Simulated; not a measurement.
# Lu6Sb2Fe, a composed functional: a self-consistent calculation at fixed positions

Program: an electronic-structure code (development build), plane waves with its own PAW datasets. The cell is strained, with displaced atoms. It was generated, and needn't be a real material.

## Input

Lengths are in Å, energies in eV and positions fractional. Keys for the starting density, mixing and convergence are left out.

```yaml
crystal:
  lattice:
    - [7.877019, -0.001148, 0.009254]
    - [-3.939504, 6.941746, -0.018135]
    - [0.004767, -0.008035, 4.074322]
  atoms:
    - { symbol: Lu, position: [0.601241, 0.994381, 0.551194] }
    - { symbol: Lu, position: [0.450567, 0.437792, 0.505334] }
    - { symbol: Lu, position: [0.963014, 0.579766, 0.520435] }
    - { symbol: Sb, position: [0.305003, 0.65634, 0.99316] }
    - { symbol: Sb, position: [0.687005, 0.271185, 0.964431] }
    - { symbol: Lu, position: [0.270734, 0.031534, 0.038326] }
    - { symbol: Lu, position: [0.717942, 0.696152, 0.96823] }
    - { symbol: Lu, position: [0.043661, 0.29667, 0.022217] }
    - { symbol: Fe, position: [0.020184, 0.046138, 0.446142] }
kpoints:
  mp_grid: { grid: [3, 3, 5], shift: [0.5, 0.5, 0.0] }
magnetization:
  spin_polarized: false
scf:
  occupations: { method: fermi_dirac }
  lower_state_search: "off"
hamiltonian:
  pseudopotentials: { kind: paw }
  xc: { exchange: b88, correlation: pbe }
basis:
  ecutwfc: 420
```

## Result

- Free energy: -106101.2038 eV per cell, -11789.0226 eV per atom (its zero depends on the PAW datasets)
- Energy extrapolated to zero smearing: -106101.0452 eV per cell
- Valence electrons: 196
- k-points at the start of the run: 23
- Spin: not polarised

Electrons near each atom are the smooth valence density's integral over a sphere (radii in Å: Lu 1.40, Sb 1.40, Fe 1.40). The spheres may overlap, only waves up to 11 Å⁻¹ are summed, and the values aren't ionic charges.

| Atom | Electrons |
|---|---|
| Lu 1 | 22.97 |
| Lu 2 | 22.94 |
| Lu 3 | 22.89 |
| Sb 4 | 13.41 |
| Sb 5 | 13.53 |
| Lu 6 | 22.93 |
| Lu 7 | 22.96 |
| Lu 8 | 23.18 |
| Fe 9 | 15.47 |

Long-wave Fourier components of the smooth valence density, as its integral over the cell times exp(-iG·r), in electrons:

| h k l | d, Å | Re | Im |
|---|---|---|---|
| 0 1 0 | 6.941 | -4.98 | -8.22 |
| 1 -1 0 | 6.852 | 7.07 | 0.46 |
| 1 0 0 | 6.850 | 1.79 | 3.25 |
| 0 0 1 | 4.074 | 9.28 | 4.45 |
| 1 -2 0 | 3.990 | -19.4 | -4.65 |
| 1 1 0 | 3.989 | -21.1 | -16.4 |
| 2 -1 0 | 3.938 | -8.95 | -2.60 |
| 0 1 -1 | 3.520 | 11.3 | 1.65 |
| 1 -1 1 | 3.508 | 0.02 | -6.67 |
| 0 1 1 | 3.508 | -3.33 | -10.7 |
| 1 0 1 | 3.502 | -7.81 | -24.0 |
| 1 0 -1 | 3.502 | 21.8 | -2.25 |
| 1 -1 -1 | 3.496 | 3.78 | 10.8 |
| 0 2 0 | 3.471 | 25.7 | -23.3 |

This state isn't known to be the ground state.
